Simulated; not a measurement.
# Te2La, a composed functional: a self-consistent calculation at fixed positions

Program: an electronic-structure code (development build), plane waves with its own PAW datasets. The cell is a known structure type with other elements put in, then strained and with its atoms displaced. It was generated, and needn't be a real material.

## Input

Lengths are in Å, energies in eV and positions fractional. Keys for the starting density, mixing and convergence are left out.

```yaml
crystal:
  lattice:
    - [1.803066, 3.001638, -0.011095]
    - [1.725427, -2.956811, 0.021146]
    - [-0.023573, 0.043657, -8.251294]
  atoms:
    - { symbol: Te, position: [0.550548, 0.015117, 0.664228] }
    - { symbol: Te, position: [0.047099, 0.579047, 0.363876] }
    - { symbol: La, position: [0.964146, 0.933485, 0.99253] }
kpoints:
  mp_grid: { grid: [4, 4, 1], shift: [0, 0, 0] }
magnetization:
  spin_polarized: false
scf:
  occupations: { method: fermi_dirac }
hamiltonian:
  pseudopotentials: { kind: paw }
  xc:
    exchange: hjs_pbesol
    correlation: pbesol
    exx: { coeff: 0.254, omega: 0.231 }
basis:
  ecutwfc: 420
```

## Result

The hybrid ran on the mesh above. Its free energy and density were then corrected to a 6×6×2 mesh, by adding the change that a PBEsol run showed between the two meshes.

- Free energy: -20045.4163 eV per cell, -6681.8054 eV per atom (its zero depends on the PAW datasets)
- Valence electrons: 43
- k-points at the start of the run: 10
- Spin: not polarised

Electrons near each atom are the smooth valence density's integral over a sphere (radii in Å: Te 1.40, La 1.40). The spheres may overlap, only waves up to 11 Å⁻¹ are summed, and the values aren't ionic charges.

| Atom | Electrons |
|---|---|
| Te 1 | 14.07 |
| Te 2 | 14.00 |
| La 3 | 8.28 |

Long-wave Fourier components of the smooth valence density, as its integral over the cell times exp(-iG·r), in electrons:

| h k l | d, Å | Re | Im |
|---|---|---|---|
| 0 0 1 | 8.251 | -7.83 | 1.98 |
| 0 0 2 | 4.125 | -1.19 | 1.91 |
| 1 0 0 | 3.070 | 4.02 | 1.12 |
| 0 1 0 | 3.002 | 4.70 | 5.16 |
| 1 -1 0 | 2.978 | -14.4 | -0.55 |
| 1 0 1 | 2.878 | -2.19 | -12.6 |
| 1 0 -1 | 2.877 | 6.71 | 14.8 |
| 0 1 -1 | 2.830 | -0.06 | -14.6 |
| 0 1 1 | 2.811 | 7.58 | 12.7 |
| 1 -1 1 | 2.811 | 10.5 | -1.21 |
| 1 -1 -1 | 2.792 | 16.3 | 0.19 |
| 0 0 3 | 2.750 | 19.2 | -3.77 |
| 1 0 2 | 2.463 | 9.23 | 13.7 |
| 1 0 -2 | 2.462 | 0.70 | -14.1 |

This state isn't known to be the ground state.
